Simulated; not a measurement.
# Li2Mg4Ga2CdSbAu, a composed functional: a self-consistent calculation at fixed positions

Program: an electronic-structure code (development build), plane waves with its own PAW datasets. The cell is a stack of two films. It was generated, and needn't be a real material.

## Input

Lengths are in Å, energies in eV and positions fractional. Keys for the starting density, mixing and convergence are left out.

```yaml
crystal:
  lattice:
    - [4.520686, 0.059767, -0.030562]
    - [-0.084523, -6.34871, -0.143563]
    - [-0.052204, 0.173399, 7.333648]
  atoms:
    - { symbol: Li, position: [0.474541, 0.396538, 0.177516] }
    - { symbol: Li, position: [0.010159, 0.884072, 0.497443] }
    - { symbol: Mg, position: [0.990496, 0.123964, 0.168539] }
    - { symbol: Mg, position: [0.490273, 0.624715, 0.459779] }
    - { symbol: Mg, position: [0.984277, 0.628605, 0.154639] }
    - { symbol: Mg, position: [0.493729, 0.101078, 0.464548] }
    - { symbol: Ga, position: [0.460932, 0.850259, 0.159204] }
    - { symbol: Ga, position: [0.994024, 0.376399, 0.472319] }
    - { symbol: Cd, position: [0.935492, 0.132015, 0.820027] }
    - { symbol: Sb, position: [0.939563, 0.659523, 0.819548] }
    - { symbol: Au, position: [0.41232, 0.889937, 0.821922] }
kpoints:
  mp_grid: { grid: [4, 3, 3], shift: [0.0, 0.0, 0.5] }
magnetization:
  spin_polarized: false
scf:
  occupations: { method: fermi_dirac, width: 0.0358 }
  lower_state_search: "off"
hamiltonian:
  pseudopotentials: { kind: paw }
  xc: { exchange: r2scan, correlation: pbesol }
basis:
  ecutwfc: 500
```

## Result

- Free energy: -43677.3089 eV per cell, -3970.6644 eV per atom (its zero depends on the PAW datasets)
- Energy extrapolated to zero smearing: -43677.2997 eV per cell
- Valence electrons: 126
- k-points at the start of the run: 19
- Spin: not polarised

Electrons near each atom are the smooth valence density's integral over a sphere (radii in Å: Li 1.40, Mg 1.40, Ga 1.40, Cd 1.40, Sb 1.40, Au 1.40). The spheres may overlap, only waves up to 11 Å⁻¹ are summed, and the values aren't ionic charges.

| Atom | Electrons |
|---|---|
| Li 1 | 2.70 |
| Li 2 | 2.80 |
| Mg 3 | 9.04 |
| Mg 4 | 8.99 |
| Mg 5 | 9.21 |
| Mg 6 | 8.97 |
| Ga 7 | 12.26 |
| Ga 8 | 12.07 |
| Cd 9 | 18.85 |
| Sb 10 | 13.27 |
| Au 11 | 18.07 |

Long-wave Fourier components of the smooth valence density, as its integral over the cell times exp(-iG·r), in electrons:

| h k l | d, Å | Re | Im |
|---|---|---|---|
| 0 0 1 | 7.327 | 6.11 | 9.90 |
| 0 1 0 | 6.342 | 17.7 | 11.1 |
| 0 1 -1 | 4.910 | 16.6 | 0.91 |
| 0 1 1 | 4.689 | 13.4 | 25.5 |
| 1 0 0 | 4.519 | 13.3 | 0.53 |
| 1 0 -1 | 3.872 | 14.0 | -9.19 |
| 1 0 1 | 3.821 | 6.01 | 10.6 |
| 1 -1 0 | 3.728 | -23.2 | 17.6 |
| 0 0 2 | 3.664 | -11.9 | 16.4 |
| 1 1 0 | 3.634 | -7.34 | -27.9 |
| 1 -1 1 | 3.343 | -0.53 | -4.26 |
| 1 1 -1 | 3.307 | 1.18 | -6.64 |
| 1 -1 -1 | 3.303 | -1.75 | 2.30 |
| 0 1 -2 | 3.238 | -19.3 | -14.7 |

This state isn't known to be the ground state.
